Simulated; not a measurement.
# Eu2S2Yb2Ca2H2I2, PBE +U: a self-consistent calculation at fixed positions

Program: an electronic-structure code (development build), plane waves with its own PAW datasets. The cell is a stack of two films. It was generated, and needn't be a real material.

## Input

Lengths are in Å, energies in eV and positions fractional. Keys for the starting density, mixing and convergence are left out.

```yaml
crystal:
  lattice:
    - [3.973245, 0.037964, -0.036349]
    - [0.037964, 3.944018, 0.063413]
    - [-0.158922, 0.277247, 17.612684]
  atoms:
    - { symbol: Eu, position: [0.10652, 0.372862, 0.292369] }
    - { symbol: Eu, position: [0.651959, 0.858915, 0.151501] }
    - { symbol: S, position: [0.058121, 0.812474, 0.227828] }
    - { symbol: S, position: [0.641699, 0.368764, 0.243165] }
    - { symbol: Yb, position: [0.115262, 0.368779, 0.065315] }
    - { symbol: Yb, position: [0.649218, 0.875164, 0.384348] }
    - { symbol: Ca, position: [0.252667, 0.981232, 0.811104] }
    - { symbol: Ca, position: [0.754515, 0.494246, 0.635913] }
    - { symbol: H, position: [0.242006, 0.519119, 0.722717] }
    - { symbol: H, position: [0.789849, 0.949155, 0.720914] }
    - { symbol: I, position: [0.253997, 0.006756, 0.568139] }
    - { symbol: I, position: [0.754661, 0.551651, 0.885764] }
kpoints:
  mp_grid: { grid: [5, 5, 1], shift: [0.5, 0.0, 0.5] }
magnetization:
  spin_polarized: false
scf:
  occupations: { method: fermi_dirac }
hamiltonian:
  pseudopotentials: { kind: paw }
  xc: pbe
  hubbard:
    projectors: all-electron-ortho-atomic
    sites:
      - { species: Eu, l: f, u_eff: 6.66 }
      - { species: Yb, l: f, u_eff: 2.64 }
basis:
  ecutwfc: 420
```

## Result

- Free energy: -65599.7824 eV per cell, -5466.6485 eV per atom (its zero depends on the PAW datasets)
- Energy extrapolated to zero smearing: -65599.6591 eV per cell
- Valence electrons: 150
- k-points at the start of the run: 13
- Spin: not polarised

Electrons near each atom are the smooth valence density's integral over a sphere (radii in Å: Eu 1.40, S 1.32, Yb 1.40, Ca 1.40, H 0.66, I 1.40). The spheres may overlap, only waves up to 11 Å⁻¹ are summed, and the values aren't ionic charges.

| Atom | Electrons |
|---|---|
| Eu 1 | 16.22 |
| Eu 2 | 15.49 |
| S 3 | 6.63 |
| S 4 | 6.45 |
| Yb 5 | 22.14 |
| Yb 6 | 22.11 |
| Ca 7 | 8.46 |
| Ca 8 | 8.46 |
| H 9 | 0.62 |
| H 10 | 0.62 |
| I 11 | 15.21 |
| I 12 | 15.21 |

Eigenvalues of the Hubbard occupation matrices (for one spin):

- Eu 1 4f: 0.01 0.02 0.05 0.12 0.99 0.99 0.99
- Eu 2 4f: 0.01 0.01 0.02 0.11 0.99 0.99 0.99
- Yb 5 4f: 0.99 0.99 0.99 0.99 0.99 0.99 0.99
- Yb 6 4f: 0.99 0.99 0.99 0.99 0.99 1.00 1.00

Long-wave Fourier components of the smooth valence density, as its integral over the cell times exp(-iG·r), in electrons:

| h k l | d, Å | Re | Im |
|---|---|---|---|
| 0 0 1 | 17.604 | 4.64 | -30.2 |
| 0 0 2 | 8.802 | -8.44 | -2.59 |
| 0 0 3 | 5.868 | 1.58 | 3.15 |
| 0 0 4 | 4.401 | -36.4 | -28.9 |
| 1 0 0 | 3.972 | 7.09 | 6.61 |
| 0 1 0 | 3.942 | -0.90 | 5.22 |
| 1 0 -1 | 3.890 | 9.79 | 0.68 |
| 0 1 1 | 3.873 | -27.9 | -12.9 |
| 1 0 1 | 3.859 | 21.0 | -4.11 |
| 0 1 -1 | 3.821 | -27.5 | -8.56 |
| 1 0 -2 | 3.646 | 22.1 | 3.17 |
| 0 1 2 | 3.642 | -13.1 | -2.88 |
| 1 0 2 | 3.595 | -19.6 | -17.8 |
| 0 1 -2 | 3.555 | 15.3 | -6.68 |

This state isn't known to be the ground state.
